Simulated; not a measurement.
# KNdSe2, PBE: a self-consistent calculation at fixed positions

Program: an electronic-structure code (development build), plane waves with its own PAW datasets. The cell is a known structure type with other elements put in, then strained and with its atoms displaced. It was generated, and needn't be a real material.

## Input

Lengths are in Å, energies in eV and positions fractional. Keys for the starting density, mixing and convergence are left out.

```yaml
crystal:
  lattice:
    - [2.149213, 3.565645, 0.024754]
    - [-2.18196, 3.584552, 0.077836]
    - [-0.083145, -2.278444, 7.548251]
  atoms:
    - { symbol: K, position: [0.0435, 0.044614, 0.021998] }
    - { symbol: Nd, position: [0.5711, 0.456523, 0.5151] }
    - { symbol: Se, position: [0.251361, 0.280871, 0.681525] }
    - { symbol: Se, position: [0.788476, 0.692959, 0.265872] }
kpoints:
  mp_grid: { grid: [5, 5, 3], shift: [0.5, 0.5, 0.5] }
magnetization:
  spin_polarized: false
scf:
  occupations: { method: fermi_dirac }
  lower_state_search: "off"
hamiltonian:
  pseudopotentials: { kind: paw }
  xc: pbe
basis:
  ecutwfc: 420
```

## Result

- Free energy: -19811.0308 eV per cell, -4952.7577 eV per atom (its zero depends on the PAW datasets)
- Energy extrapolated to zero smearing: -19810.7153 eV per cell
- Valence electrons: 55
- k-points at the start of the run: 38
- Spin: not polarised

Electrons near each atom are the smooth valence density's integral over a sphere (radii in Å: K 1.40, Nd 1.40, Se 1.40). The spheres may overlap, only waves up to 11 Å⁻¹ are summed, and the values aren't ionic charges.

| Atom | Electrons |
|---|---|
| K 1 | 7.89 |
| Nd 2 | 11.67 |
| Se 3 | 15.30 |
| Se 4 | 15.08 |

Long-wave Fourier components of the smooth valence density, as its integral over the cell times exp(-iG·r), in electrons:

| h k l | d, Å | Re | Im |
|---|---|---|---|
| 0 0 1 | 7.579 | -11.9 | -1.33 |
| 0 0 2 | 3.789 | -6.40 | -10.3 |
| 0 1 0 | 3.690 | -8.90 | -4.42 |
| 1 0 0 | 3.638 | 1.26 | 1.55 |
| 1 0 -1 | 3.516 | -9.79 | 3.34 |
| 1 1 -1 | 3.515 | 7.26 | -3.79 |
| 0 1 -1 | 3.497 | -7.59 | 3.72 |
| 1 1 0 | 3.437 | -11.1 | -3.28 |
| 0 1 1 | 3.163 | 33.8 | 4.67 |
| 1 0 1 | 3.086 | 31.2 | -4.71 |
| 1 1 -2 | 2.988 | 26.9 | -7.43 |
| 1 0 -2 | 2.874 | 6.52 | -2.17 |
| 1 1 1 | 2.849 | 0.00 | -1.16 |
| 0 1 -2 | 2.829 | 14.0 | -6.51 |

This state isn't known to be the ground state.
